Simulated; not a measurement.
# Se4SnCdCu2, BLYP: a self-consistent calculation at fixed positions

Program: an electronic-structure code (development build), plane waves with its own PAW datasets. The cell is strained, with displaced atoms. It was generated, and needn't be a real material.

## Input

Lengths are in Å, energies in eV and positions fractional. Keys for the starting density, mixing and convergence are left out.

```yaml
crystal:
  lattice:
    - [0.004736, 5.924361, 0.019182]
    - [5.809988, 0.004736, -0.00981]
    - [2.916951, 2.945799, -5.725554]
  atoms:
    - { symbol: Se, position: [0.401773, 0.395241, 0.727795] }
    - { symbol: Se, position: [0.606477, 0.12445, 0.278894] }
    - { symbol: Se, position: [0.861108, 0.865955, 0.741211] }
    - { symbol: Se, position: [0.129568, 0.603655, 0.272631] }
    - { symbol: Sn, position: [0.499229, 0.50375, 0.995497] }
    - { symbol: Cd, position: [0.991212, 0.99362, 0.005749] }
    - { symbol: Cu, position: [0.753105, 0.2582, 0.502654] }
    - { symbol: Cu, position: [0.247729, 0.749205, 0.509396] }
kpoints:
  mp_grid: { grid: [4, 4, 3], shift: [0.5, 0.5, 0.5] }
magnetization:
  spin_polarized: false
scf:
  occupations: { method: methfessel_paxton, width: 0.015 }
  lower_state_search: "off"
hamiltonian:
  pseudopotentials: { kind: paw }
  xc: blyp
basis:
  ecutwfc: 420
```

## Result

- Free energy: -49502.5960 eV per cell, -6187.8245 eV per atom (its zero depends on the PAW datasets)
- Energy extrapolated to zero smearing: -49502.5960 eV per cell
- Valence electrons: 136
- k-points at the start of the run: 24
- Spin: not polarised

Electrons near each atom are the smooth valence density's integral over a sphere (radii in Å: Se 1.40, Sn 1.40, Cd 1.40, Cu 1.40). The spheres may overlap, only waves up to 11 Å⁻¹ are summed, and the values aren't ionic charges.

| Atom | Electrons |
|---|---|
| Se 1 | 15.16 |
| Se 2 | 15.12 |
| Se 3 | 15.18 |
| Se 4 | 15.14 |
| Sn 5 | 12.41 |
| Cd 6 | 18.72 |
| Cu 7 | 18.57 |
| Cu 8 | 18.52 |

Long-wave Fourier components of the smooth valence density, as its integral over the cell times exp(-iG·r), in electrons:

| h k l | d, Å | Re | Im |
|---|---|---|---|
| 0 0 1 | 5.730 | -13.1 | 1.21 |
| 1 0 0 | 5.277 | 2.74 | 2.02 |
| 1 0 1 | 5.249 | 3.62 | -0.67 |
| 0 1 1 | 5.189 | 3.78 | 0.77 |
| 0 1 0 | 5.175 | 2.05 | 1.47 |
| 1 1 1 | 4.152 | -6.37 | 1.31 |
| 1 -1 0 | 4.145 | -6.56 | 0.35 |
| 1 -1 -1 | 3.369 | 54.6 | -43.6 |
| 1 1 0 | 3.365 | 52.9 | 46.4 |
| 1 1 2 | 3.358 | 51.5 | -48.3 |
| 1 -1 1 | 3.347 | 55.9 | 45.6 |
| 1 0 -1 | 3.220 | 9.18 | 2.63 |
| 1 0 2 | 3.201 | 6.24 | -0.93 |
| 0 1 2 | 3.197 | 8.14 | 0.32 |

This state isn't known to be the ground state.
